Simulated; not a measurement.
# Cs2TeBr6, PBE: a self-consistent calculation at fixed positions

Program: an electronic-structure code (development build), plane waves with its own PAW datasets. The cell is a known structure type with other elements put in, then strained and with its atoms displaced. It was generated, and needn't be a real material.

## Input

Lengths are in Å, energies in eV and positions fractional. Keys for the starting density, mixing and convergence are left out.

```yaml
crystal:
  lattice:
    - [0.106453, 5.075346, 5.167991]
    - [5.7816, -0.241446, 5.51589]
    - [5.648037, 5.289682, -0.107883]
  atoms:
    - { symbol: Cs, position: [0.26473, 0.249287, 0.254896] }
    - { symbol: Cs, position: [0.749261, 0.749595, 0.747923] }
    - { symbol: Te, position: [0.002436, 0.999952, 0.985105] }
    - { symbol: Br, position: [0.760833, 0.246661, 0.241548] }
    - { symbol: Br, position: [0.235903, 0.769244, 0.240066] }
    - { symbol: Br, position: [0.226271, 0.766235, 0.764972] }
    - { symbol: Br, position: [0.759859, 0.23957, 0.759389] }
    - { symbol: Br, position: [0.248079, 0.241269, 0.758943] }
    - { symbol: Br, position: [0.766727, 0.754462, 0.243071] }
kpoints:
  mp_grid: { grid: [3, 3, 3], shift: [0.5, 0.0, 0.0] }
magnetization:
  spin_polarized: false
scf:
  occupations: { method: gaussian, width: 0.0286 }
  lower_state_search: "off"
hamiltonian:
  pseudopotentials: { kind: paw }
  xc: pbe
basis:
  ecutwfc: 420
```

## Result

- Free energy: -35029.6814 eV per cell, -3892.1868 eV per atom (its zero depends on the PAW datasets)
- Energy extrapolated to zero smearing: -35029.6814 eV per cell
- Valence electrons: 76
- k-points at the start of the run: 14
- Spin: not polarised

Electrons near each atom are the smooth valence density's integral over a sphere (radii in Å: Cs 1.40, Te 1.40, Br 1.40). The spheres may overlap, only waves up to 11 Å⁻¹ are summed, and the values aren't ionic charges.

| Atom | Electrons |
|---|---|
| Cs 1 | 6.68 |
| Cs 2 | 6.68 |
| Te 3 | 14.02 |
| Br 4 | 6.05 |
| Br 5 | 6.11 |
| Br 6 | 6.10 |
| Br 7 | 6.15 |
| Br 8 | 6.09 |
| Br 9 | 6.10 |

Long-wave Fourier components of the smooth valence density, as the integral over the cell of the density times exp(-iG·r), in electrons:

| h k l | d, Å | Re | Im |
|---|---|---|---|
| 0 1 0 | 6.572 | 16.1 | -0.10 |
| 0 0 1 | 6.370 | 15.5 | 1.11 |
| 1 1 1 | 6.176 | 15.8 | 0.83 |
| 1 0 0 | 6.024 | 15.6 | -0.11 |
| 0 1 1 | 5.657 | 11.6 | 1.77 |
| 1 1 0 | 5.377 | 11.5 | 0.49 |
| 1 0 1 | 5.289 | 11.5 | 1.14 |
| 1 2 1 | 3.984 | 11.9 | 0.86 |
| 0 1 -1 | 3.942 | 11.9 | -1.02 |
| 1 -1 0 | 3.868 | 11.9 | -2.08 |
| 1 1 2 | 3.859 | 11.5 | 1.43 |
| 1 0 -1 | 3.816 | 11.7 | -1.57 |
| 2 1 1 | 3.620 | 11.1 | 0.72 |
| 0 2 1 | 3.447 | 10.1 | 1.08 |

This state isn't known to be the ground state.
